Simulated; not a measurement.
# Au6Ge2Sr2, a composed functional: a self-consistent calculation at fixed positions

Program: an electronic-structure code (development build), plane waves with its own PAW datasets. The cell is a slab in vacuum. It was generated, and needn't be a real material.

## Input

Lengths are in Å, energies in eV and positions fractional. Keys for the starting density, mixing and convergence are left out.

```yaml
crystal:
  lattice:
    - [6.357955, 0.0, 0.0]
    - [0.467367, 12.76897, 0.0]
    - [0.0, 0.0, 14.709516]
  atoms:
    - { symbol: Au, position: [0.985732, 0.710984, 0.09087] }
    - { symbol: Au, position: [0.970667, 0.191365, 0.097241] }
    - { symbol: Au, position: [0.52559, 0.18458, 0.097672] }
    - { symbol: Au, position: [0.505755, 0.684929, 0.079803] }
    - { symbol: Au, position: [0.250683, 0.376834, 0.040808] }
    - { symbol: Au, position: [0.714826, 0.005735, 0.138685] }
    - { symbol: Ge, position: [0.212237, 0.513299, 0.163628] }
    - { symbol: Ge, position: [0.739629, 0.84463, 0.037378] }
    - { symbol: Sr, position: [0.222634, 0.940589, 0.065032] }
    - { symbol: Sr, position: [0.780934, 0.421831, 0.090324] }
kpoints:
  mp_grid: { grid: [3, 2, 1], shift: [0.0, 0.0, 0.0] }
magnetization:
  spin_polarized: false
scf:
  occupations: { method: fermi_dirac }
  lower_state_search: "off"
hamiltonian:
  pseudopotentials: { kind: paw }
  xc: { exchange: r2scan, correlation: pbesol }
basis:
  ecutwfc: 500
```

## Result

- Free energy: -94800.8476 eV per cell, -9480.0848 eV per atom (its zero depends on the PAW datasets)
- Energy extrapolated to zero smearing: -94800.7739 eV per cell
- Valence electrons: 162
- k-points at the start of the run: 4
- Spin: not polarised

Electrons near each atom are the smooth valence density's integral over a sphere (radii in Å: Au 1.40, Ge 1.40, Sr 1.40). The spheres may overlap, only waves up to 11 Å⁻¹ are summed, and the values aren't ionic charges.

| Atom | Electrons |
|---|---|
| Au 1 | 17.79 |
| Au 2 | 17.72 |
| Au 3 | 17.75 |
| Au 4 | 17.71 |
| Au 5 | 17.80 |
| Au 6 | 17.85 |
| Ge 7 | 12.62 |
| Ge 8 | 12.92 |
| Sr 9 | 7.88 |
| Sr 10 | 7.93 |

Long-wave Fourier components of the smooth valence density, as its integral over the cell times exp(-iG·r), in electrons:

| h k l | d, Å | Re | Im |
|---|---|---|---|
| 0 0 1 | 14.710 | 129 | -83.3 |
| 0 1 0 | 12.769 | 1.88 | -1.32 |
| 0 1 1 | 9.643 | -1.19 | -1.87 |
| 0 1 -1 | 9.643 | 4.58 | 2.18 |
| 0 0 2 | 7.355 | 55.5 | -120 |
| 0 2 0 | 6.385 | -15.8 | -7.13 |
| 0 1 2 | 6.373 | -3.64 | -0.94 |
| 0 1 -2 | 6.373 | 3.35 | 8.17 |
| 1 0 0 | 6.354 | 1.06 | 7.92 |
| 0 2 1 | 5.857 | -34.2 | -0.58 |
| 0 2 -1 | 5.857 | -6.48 | -1.24 |
| 1 0 1 | 5.833 | 6.15 | 4.45 |
| 1 0 -1 | 5.833 | -6.04 | 7.83 |
| 1 1 0 | 5.773 | -16.2 | 35.8 |

This state isn't known to be the ground state.
